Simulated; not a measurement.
# HSnHf, a composed functional: a self-consistent calculation at fixed positions

Program: an electronic-structure code (development build), plane waves with its own PAW datasets. The cell is a known structure type with other elements put in, then strained and with its atoms displaced. It was generated, and needn't be a real material.

## Input

Lengths are in Å, energies in eV and positions fractional. Keys for the starting density, mixing and convergence are left out.

```yaml
crystal:
  lattice:
    - [0.009617, 2.96058, 3.019763]
    - [3.048944, 0.027609, 3.001771]
    - [3.020635, 2.914279, 0.055918]
  atoms:
    - { symbol: H, position: [0.534566, 0.500522, 0.477069] }
    - { symbol: Sn, position: [0.039869, 0.999697, 0.977777] }
    - { symbol: Hf, position: [0.219906, 0.253425, 0.243236] }
kpoints:
  mp_grid: { grid: [5, 5, 5], shift: [0.0, 0.0, 0.5] }
magnetization:
  spin_polarized: false
scf:
  occupations: { method: fermi_dirac, width: 0.0405 }
  lower_state_search: "off"
hamiltonian:
  pseudopotentials: { kind: paw }
  xc: { exchange: pbe, correlation: lyp }
basis:
  ecutwfc: 420
```

## Result

- Free energy: -21742.3393 eV per cell, -7247.4464 eV per atom (its zero depends on the PAW datasets)
- Energy extrapolated to zero smearing: -21742.3333 eV per cell
- Valence electrons: 41
- k-points at the start of the run: 63
- Spin: not polarised

Electrons near each atom are the smooth valence density's integral over a sphere (radii in Å: H 0.66, Sn 1.40, Hf 1.40). The spheres may overlap, only waves up to 11 Å⁻¹ are summed, and the values aren't ionic charges.

| Atom | Electrons |
|---|---|
| H 1 | 0.56 |
| Sn 2 | 12.94 |
| Hf 3 | 24.29 |

Long-wave Fourier components of the smooth valence density, as its integral over the cell times exp(-iG·r), in electrons:

| h k l | d, Å | Re | Im |
|---|---|---|---|
| 1 1 1 | 3.474 | 4.46 | 17.6 |
| 1 0 0 | 3.460 | 11.8 | -20.7 |
| 0 1 0 | 3.430 | 8.00 | -18.8 |
| 0 0 1 | 3.388 | 9.01 | -17.5 |
| 0 1 1 | 3.030 | -8.64 | 0.91 |
| 1 1 0 | 2.982 | -8.49 | -5.09 |
| 1 0 1 | 2.923 | -7.98 | -4.90 |
| 1 2 1 | 2.139 | 18.9 | 1.80 |
| 2 1 1 | 2.114 | 17.6 | 2.91 |
| 1 0 -1 | 2.112 | 18.4 | -0.42 |
| 1 -1 0 | 2.110 | 18.6 | 1.19 |
| 1 1 2 | 2.097 | 18.3 | 3.39 |
| 0 1 -1 | 2.062 | 18.3 | -1.62 |
| 1 2 2 | 1.826 | 6.52 | -10.4 |

This state isn't known to be the ground state.
